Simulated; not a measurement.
# Se6Al3, PBE with spin-orbit coupling: a self-consistent calculation at fixed positions

Program: an electronic-structure code (development build), plane waves with its own PAW datasets. The cell is a known structure type with other elements put in, then strained and with its atoms displaced. It was generated, and needn't be a real material.

## Input

Lengths are in Å, energies in eV and positions fractional. Keys for the starting density, mixing and convergence are left out.

```yaml
crystal:
  lattice:
    - [-0.002146, 3.745636, -0.005976]
    - [9.28555, -1.878143, 0.004995]
    - [0.037142, 0.007923, -4.978565]
  atoms:
    - { symbol: Se, position: [0.444593, 0.906924, 0.194706] }
    - { symbol: Se, position: [0.527126, 0.092845, 0.782162] }
    - { symbol: Se, position: [0.907043, 0.761838, 0.717115] }
    - { symbol: Se, position: [0.142505, 0.244409, 0.272191] }
    - { symbol: Se, position: [0.784435, 0.571701, 0.25205] }
    - { symbol: Se, position: [0.223863, 0.4594, 0.775111] }
    - { symbol: Al, position: [0.346806, 0.667059, 0.987557] }
    - { symbol: Al, position: [0.657601, 0.328111, 0.039093] }
    - { symbol: Al, position: [0.988727, 0.993693, 0.512173] }
kpoints:
  mp_grid: { grid: [5, 2, 4], shift: [0.5, 0.0, 0.0] }
magnetization:
  noncollinear: true
  spin_orbit: true
scf:
  occupations: { method: fermi_dirac }
hamiltonian:
  pseudopotentials: { kind: paw_fr }
  xc: pbe
basis:
  ecutwfc: 420
```

## Result

- Free energy: -34431.3505 eV per cell, -3825.7056 eV per atom (its zero depends on the PAW datasets)
- Energy extrapolated to zero smearing: -34431.2939 eV per cell
- Valence electrons: 105
- k-points at the start of the run: 22
- Spin: spinor wavefunctions, with every site's spin moment under 0.01 μB

Electrons near each atom are the smooth valence density's integral over a sphere (radii in Å: Se 1.40, Al 1.40). The spheres may overlap, only waves up to 11 Å⁻¹ are summed, and the values aren't ionic charges.

| Atom | Electrons |
|---|---|
| Se 1 | 15.07 |
| Se 2 | 15.08 |
| Se 3 | 15.19 |
| Se 4 | 15.26 |
| Se 5 | 15.14 |
| Se 6 | 15.20 |
| Al 7 | 2.71 |
| Al 8 | 2.47 |
| Al 9 | 2.31 |

Long-wave Fourier components of the smooth valence density, as its integral over the cell times exp(-iG·r), in electrons:

| h k l | d, Å | Re | Im |
|---|---|---|---|
| 0 1 0 | 9.284 | -1.37 | 2.84 |
| 0 0 1 | 4.979 | 6.22 | 0.05 |
| 0 2 0 | 4.642 | 3.77 | -2.81 |
| 0 1 1 | 4.401 | -2.19 | -0.06 |
| 0 1 -1 | 4.374 | 4.59 | -0.85 |
| 1 -1 0 | 3.672 | -1.57 | -3.96 |
| 1 0 0 | 3.671 | -1.03 | -5.04 |
| 0 2 1 | 3.408 | 9.96 | 5.56 |
| 0 2 -1 | 3.383 | 2.98 | -1.33 |
| 1 -2 0 | 3.206 | -37.9 | -1.42 |
| 1 1 0 | 3.203 | -38.9 | 2.69 |
| 0 3 0 | 3.095 | -16.4 | 3.48 |
| 1 0 1 | 2.961 | -7.24 | -2.07 |
| 1 -1 1 | 2.958 | -8.66 | -0.71 |

This state isn't known to be the ground state.
